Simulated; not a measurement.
# KCuN2, PBE: a self-consistent calculation at fixed positions

Program: an electronic-structure code (development build), plane waves with its own PAW datasets. The cell is a known structure type with other elements put in, then strained and with its atoms displaced. It was generated, and needn't be a real material.

## Input

Lengths are in Å, energies in eV and positions fractional. Keys for the starting density, mixing and convergence are left out.

```yaml
crystal:
  lattice:
    - [3.472207, 0.003012, -0.027775]
    - [-1.733495, 3.012566, 0.022472]
    - [-0.05322, -1.991004, 6.384524]
  atoms:
    - { symbol: K, position: [0.467575, 0.957243, 0.455342] }
    - { symbol: Cu, position: [0.062957, 0.065219, 0.998576] }
    - { symbol: "N", position: [0.107154, 0.217502, 0.351136] }
    - { symbol: "N", position: [0.946493, 0.812346, 0.629658] }
kpoints:
  mp_grid: { grid: [6, 6, 3], shift: [0.0, 0.0, 0.0] }
magnetization:
  spin_polarized: false
scf:
  occupations: { method: fermi_dirac }
  lower_state_search: "off"
hamiltonian:
  pseudopotentials: { kind: paw }
  xc: pbe
basis:
  ecutwfc: 420
```

## Result

- Free energy: -8919.2175 eV per cell, -2229.8044 eV per atom (its zero depends on the PAW datasets)
- Energy extrapolated to zero smearing: -8919.1602 eV per cell
- Valence electrons: 38
- k-points at the start of the run: 56
- Spin: not polarised

Electrons near each atom are the smooth valence density's integral over a sphere (radii in Å: K 1.40, Cu 1.40, N 1.02). The spheres may overlap, only waves up to 11 Å⁻¹ are summed, and the values aren't ionic charges.

| Atom | Electrons |
|---|---|
| K 1 | 8.66 |
| Cu 2 | 17.92 |
| N 3 | 4.48 |
| N 4 | 4.36 |

Long-wave Fourier components of the smooth valence density, as its integral over the cell times exp(-iG·r), in electrons:

| h k l | d, Å | Re | Im |
|---|---|---|---|
| 0 0 1 | 6.390 | 4.35 | -2.32 |
| 0 0 2 | 3.195 | 18.2 | 2.98 |
| 1 -1 0 | 2.978 | 14.2 | 0.22 |
| 0 1 -1 | 2.975 | 11.7 | -6.31 |
| 1 0 0 | 2.969 | 14.1 | -7.53 |
| 1 0 -1 | 2.882 | 16.8 | -5.71 |
| 0 1 0 | 2.880 | 19.6 | -4.61 |
| 1 -1 1 | 2.855 | 19.3 | 1.29 |
| 1 -1 -1 | 2.566 | 11.9 | -0.62 |
| 0 1 -2 | 2.545 | 10.8 | -5.58 |
| 1 0 1 | 2.537 | 11.0 | -2.53 |
| 1 0 -2 | 2.381 | 5.03 | -2.83 |
| 0 1 1 | 2.376 | 3.89 | -6.89 |
| 1 -1 2 | 2.347 | 5.32 | -1.60 |

This state isn't known to be the ground state.
